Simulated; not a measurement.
# AlCrSi, a composed functional: a self-consistent calculation at fixed positions

Program: an electronic-structure code (development build), plane waves with its own PAW datasets. The cell is a known structure type with other elements put in, then strained and with its atoms displaced. It was generated, and needn't be a real material.

## Input

Lengths are in Å, energies in eV and positions fractional. Keys for the starting density, mixing and convergence are left out.

```yaml
crystal:
  lattice:
    - [0.036662, 2.932565, 2.948954]
    - [2.904015, 0.005635, 2.979982]
    - [2.911523, 2.971101, -0.001874]
  atoms:
    - { symbol: Al, position: [0.989607, 0.97425, 0.965274] }
    - { symbol: Cr, position: [0.447328, 0.520782, 0.531175] }
    - { symbol: Si, position: [0.271798, 0.270732, 0.213229] }
kpoints:
  mp_grid: { grid: [4, 3, 3], shift: [0, 0, 0] }
magnetization:
  spin_polarized: false
scf:
  occupations: { method: fermi_dirac }
hamiltonian:
  pseudopotentials: { kind: paw }
  xc:
    exchange: hjs_pbesol
    correlation: pbesol
    exx: { coeff: 0.34, omega: 0.213 }
basis:
  ecutwfc: 420
```

## Result

The hybrid ran on the mesh above. Its free energy and density were then corrected to a 5×5×5 mesh, by adding the change that a PBEsol run showed between the two meshes.

- Free energy: -4514.2105 eV per cell, -1504.7368 eV per atom (its zero depends on the PAW datasets)
- Valence electrons: 21
- k-points at the start of the run: 19
- Spin: not polarised

Electrons near each atom are the smooth valence density's integral over a sphere (radii in Å: Al 1.40, Cr 1.40, Si 1.40). The spheres may overlap, only waves up to 11 Å⁻¹ are summed, and the values aren't ionic charges.

| Atom | Electrons |
|---|---|
| Al 1 | 2.18 |
| Cr 2 | 13.37 |
| Si 3 | 3.77 |

Long-wave Fourier components of the smooth valence density, as its integral over the cell times exp(-iG·r), in electrons:

| h k l | d, Å | Re | Im |
|---|---|---|---|
| 0 0 1 | 3.406 | -8.84 | 0.71 |
| 1 1 1 | 3.404 | -9.41 | 1.86 |
| 0 1 0 | 3.394 | -9.52 | 0.00 |
| 1 0 0 | 3.347 | -9.02 | -4.71 |
| 1 1 0 | 2.965 | 8.46 | 2.32 |
| 1 0 1 | 2.949 | 8.52 | 1.28 |
| 0 1 1 | 2.889 | 7.95 | -2.90 |
| 0 1 -1 | 2.103 | 6.76 | 0.43 |
| 1 2 1 | 2.080 | 6.76 | -0.91 |
| 1 1 2 | 2.079 | 6.61 | -1.32 |
| 2 1 1 | 2.079 | 6.55 | 2.24 |
| 1 0 -1 | 2.059 | 5.71 | 3.40 |
| 1 -1 0 | 2.048 | 5.95 | 3.03 |
| 1 2 0 | 1.791 | -5.91 | -0.68 |

This state isn't known to be the ground state.
